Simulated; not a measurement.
# Li4Sn2Cu2, a composed functional: a self-consistent calculation at fixed positions

Program: an electronic-structure code (development build), plane waves with its own PAW datasets. The cell is strained, with displaced atoms. It was generated, and needn't be a real material.

## Input

Lengths are in Å, energies in eV and positions fractional. Keys for the starting density, mixing and convergence are left out.

```yaml
crystal:
  lattice:
    - [-3.369684, 6.120001, 3.255291]
    - [3.289035, 0.005339, 3.163964]
    - [3.299137, 3.027109, -0.004764]
  atoms:
    - { symbol: Li, position: [0.232197, 0.730954, 0.481889] }
    - { symbol: Li, position: [0.757805, 0.270224, 0.459912] }
    - { symbol: Sn, position: [0.00643, 0.982647, 0.000172] }
    - { symbol: Sn, position: [0.510117, 0.489655, 0.042239] }
    - { symbol: Cu, position: [0.409531, 0.125551, 0.742222] }
    - { symbol: Cu, position: [0.881427, 0.627457, 0.792784] }
    - { symbol: Li, position: [0.118073, 0.314882, 0.314536] }
    - { symbol: Li, position: [0.626098, 0.858209, 0.257146] }
kpoints:
  mp_grid: { grid: [3, 5, 5], shift: [0.0, 0.5, 0.5] }
magnetization:
  spin_polarized: false
scf:
  occupations: { method: fermi_dirac, width: 0.0113 }
  lower_state_search: "off"
hamiltonian:
  pseudopotentials: { kind: paw }
  xc: { exchange: slater, correlation: pbe }
basis:
  ecutwfc: 420
```

## Result

- Free energy: -25491.6365 eV per cell, -3186.4546 eV per atom (its zero depends on the PAW datasets)
- Energy extrapolated to zero smearing: -25491.6355 eV per cell
- Valence electrons: 78
- k-points at the start of the run: 38
- Spin: not polarised

Electrons near each atom are the smooth valence density's integral over a sphere (radii in Å: Li 1.40, Sn 1.40, Cu 1.40). The spheres may overlap, only waves up to 11 Å⁻¹ are summed, and the values aren't ionic charges.

| Atom | Electrons |
|---|---|
| Li 1 | 2.74 |
| Li 2 | 2.86 |
| Sn 3 | 12.33 |
| Sn 4 | 12.35 |
| Cu 5 | 18.45 |
| Cu 6 | 18.49 |
| Li 7 | 2.87 |
| Li 8 | 2.89 |

Long-wave Fourier components of the smooth valence density, as the integral over the cell of the density times exp(-iG·r), in electrons:

| h k l | d, Å | Re | Im |
|---|---|---|---|
| 1 0 0 | 7.428 | -1.40 | 2.94 |
| 0 1 1 | 3.927 | -2.77 | 7.40 |
| 0 1 0 | 3.815 | 0.08 | 0.25 |
| 2 0 0 | 3.714 | 23.1 | 23.7 |
| 1 0 1 | 3.694 | 2.03 | 4.39 |
| 0 0 1 | 3.657 | 17.1 | 23.7 |
| 1 1 1 | 3.654 | 6.70 | -29.0 |
| 1 -1 0 | 3.644 | 11.8 | -29.8 |
| 1 -1 -1 | 3.314 | -11.9 | -0.42 |
| 1 1 0 | 3.189 | -12.3 | 3.82 |
| 2 0 1 | 3.042 | -11.5 | 8.29 |
| 1 0 -1 | 2.981 | 4.07 | 3.45 |
| 2 -1 0 | 2.909 | 4.54 | 2.40 |
| 2 1 1 | 2.873 | -0.07 | 2.67 |

This state isn't known to be the ground state.
